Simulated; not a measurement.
# Ni2Hf4, PBE with spin-orbit coupling: a self-consistent calculation at fixed positions

Program: an electronic-structure code (development build), plane waves with its own PAW datasets. The cell matches entry 1524523 of the Crystallography Open Database, at 1.011 times its volume per atom.

## Input

Lengths are in Å, energies in eV and positions fractional. Keys for the starting density, mixing and convergence are left out.

```yaml
crystal:
  lattice:
    - [-3.214376, 3.214376, 2.635738]
    - [3.214376, -3.214376, 2.635738]
    - [3.214376, 3.214376, -2.635738]
  atoms:
    - { symbol: Ni, position: [0.25, 0.25, 0.0] }
    - { symbol: Ni, position: [0.75, 0.75, 0.0] }
    - { symbol: Hf, position: [0.663, 0.163, 0.826] }
    - { symbol: Hf, position: [0.163, 0.337, 0.5] }
    - { symbol: Hf, position: [0.337, 0.837, 0.174] }
    - { symbol: Hf, position: [0.837, 0.663, 0.5] }
kpoints:
  mp_grid: { grid: [5, 5, 4], shift: [0.0, 0.0, 0.0] }
magnetization:
  noncollinear: true
  spin_orbit: true
scf:
  occupations: { method: fermi_dirac }
hamiltonian:
  pseudopotentials: { kind: paw_fr }
  xc: pbe
basis:
  ecutwfc: 420
```

## Result

- Free energy: -74642.1790 eV per cell, -12440.3632 eV per atom (its zero depends on the PAW datasets)
- Energy extrapolated to zero smearing: -74642.0697 eV per cell
- Valence electrons: 140
- k-points at the start of the run: 33
- Spin: spinor wavefunctions, with every site's spin moment under 0.01 μB

Electrons near each atom are the smooth valence density's integral over a sphere (radii in Å: Ni 1.38, Hf 1.40). The spheres may overlap, only waves up to 11 Å⁻¹ are summed, and the values aren't ionic charges.

| Atom | Electrons |
|---|---|
| Ni 1 | 17.87 |
| Ni 2 | 17.87 |
| Hf 3 | 23.98 |
| Hf 4 | 23.98 |
| Hf 5 | 23.98 |
| Hf 6 | 23.98 |

Long-wave Fourier components of the smooth valence density, as its integral over the cell times exp(-iG·r), in electrons:

| h k l | d, Å | Re | Im |
|---|---|---|---|
| 0 0 1 | 4.546 | 8.41 | 0.00 |
| 1 -1 0 | 4.546 | 8.42 | 0.00 |
| 1 -1 1 | 3.214 | -5.24 | 0.00 |
| 1 -1 -1 | 3.214 | -5.24 | 0.00 |
| 1 1 -1 | 2.636 | 37.7 | 0.00 |
| 0 1 1 | 2.524 | 46.3 | 0.00 |
| 0 1 -2 | 2.524 | -46.3 | 0.00 |
| 1 0 1 | 2.524 | -46.3 | 0.00 |
| 1 0 -2 | 2.524 | 46.3 | 0.00 |
| 1 -2 0 | 2.524 | -46.3 | 0.00 |
| 1 -2 1 | 2.524 | 46.3 | 0.00 |
| 2 -1 0 | 2.524 | 46.3 | 0.00 |
| 2 -1 -1 | 2.524 | -46.3 | 0.00 |
| 0 2 -1 | 2.280 | -38.1 | 0.00 |

This state isn't known to be the ground state.
